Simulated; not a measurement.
# AgO2In, PBE: a self-consistent calculation at fixed positions

Program: an electronic-structure code (development build), plane waves with its own PAW datasets. The cell is strained, with displaced atoms. It was generated, and needn't be a real material.

## Input

Lengths are in Å, energies in eV and positions fractional. Keys for the starting density, mixing and convergence are left out.

```yaml
crystal:
  lattice:
    - [1.664564, 2.777105, 0.145766]
    - [-1.663078, 2.776247, 0.090888]
    - [0.104889, -1.588735, 6.273472]
  atoms:
    - { symbol: Ag, position: [0.009815, 0.968691, 0.025409] }
    - { symbol: O, position: [0.095582, 0.064107, 0.286909] }
    - { symbol: O, position: [0.878723, 0.867807, 0.673845] }
    - { symbol: In, position: [0.5037, 0.512437, 0.4923] }
kpoints:
  mp_grid: { grid: [6, 6, 3], shift: [0.5, 0.5, 0.0] }
magnetization:
  spin_polarized: false
scf:
  occupations: { method: fermi_dirac }
  lower_state_search: "off"
hamiltonian:
  pseudopotentials: { kind: paw }
  xc: pbe
basis:
  ecutwfc: 420
```

## Result

- Free energy: -14320.2452 eV per cell, -3580.0613 eV per atom (its zero depends on the PAW datasets)
- Energy extrapolated to zero smearing: -14320.2381 eV per cell
- Valence electrons: 44
- k-points at the start of the run: 54
- Spin: not polarised

Electrons near each atom are the smooth valence density's integral over a sphere (radii in Å: Ag 1.40, O 0.95, In 1.40). The spheres may overlap, only waves up to 11 Å⁻¹ are summed, and the values aren't ionic charges.

| Atom | Electrons |
|---|---|
| Ag 1 | 18.83 |
| O 2 | 5.90 |
| O 3 | 5.63 |
| In 4 | 11.54 |

Long-wave Fourier components of the smooth valence density, as the integral over the cell of the density times exp(-iG·r), in electrons:

| h k l | d, Å | Re | Im |
|---|---|---|---|
| 0 0 1 | 6.333 | 1.90 | -3.72 |
| 0 0 2 | 3.166 | 13.5 | -5.08 |
| 1 0 0 | 2.848 | 11.6 | -0.04 |
| 0 1 0 | 2.828 | 11.5 | 4.38 |
| 0 1 -1 | 2.722 | 19.9 | 3.39 |
| 1 1 0 | 2.721 | 20.5 | 1.53 |
| 1 1 -1 | 2.708 | 10.9 | 5.53 |
| 1 0 -1 | 2.677 | 20.8 | 0.53 |
| 1 0 1 | 2.524 | 10.4 | -3.61 |
| 0 1 1 | 2.462 | 10.9 | -1.90 |
| 1 1 1 | 2.333 | -2.41 | -2.89 |
| 1 1 -2 | 2.310 | 8.69 | 2.95 |
| 0 1 -2 | 2.266 | -4.12 | 6.05 |
| 1 0 -2 | 2.205 | -3.05 | 4.21 |

This state isn't known to be the ground state.
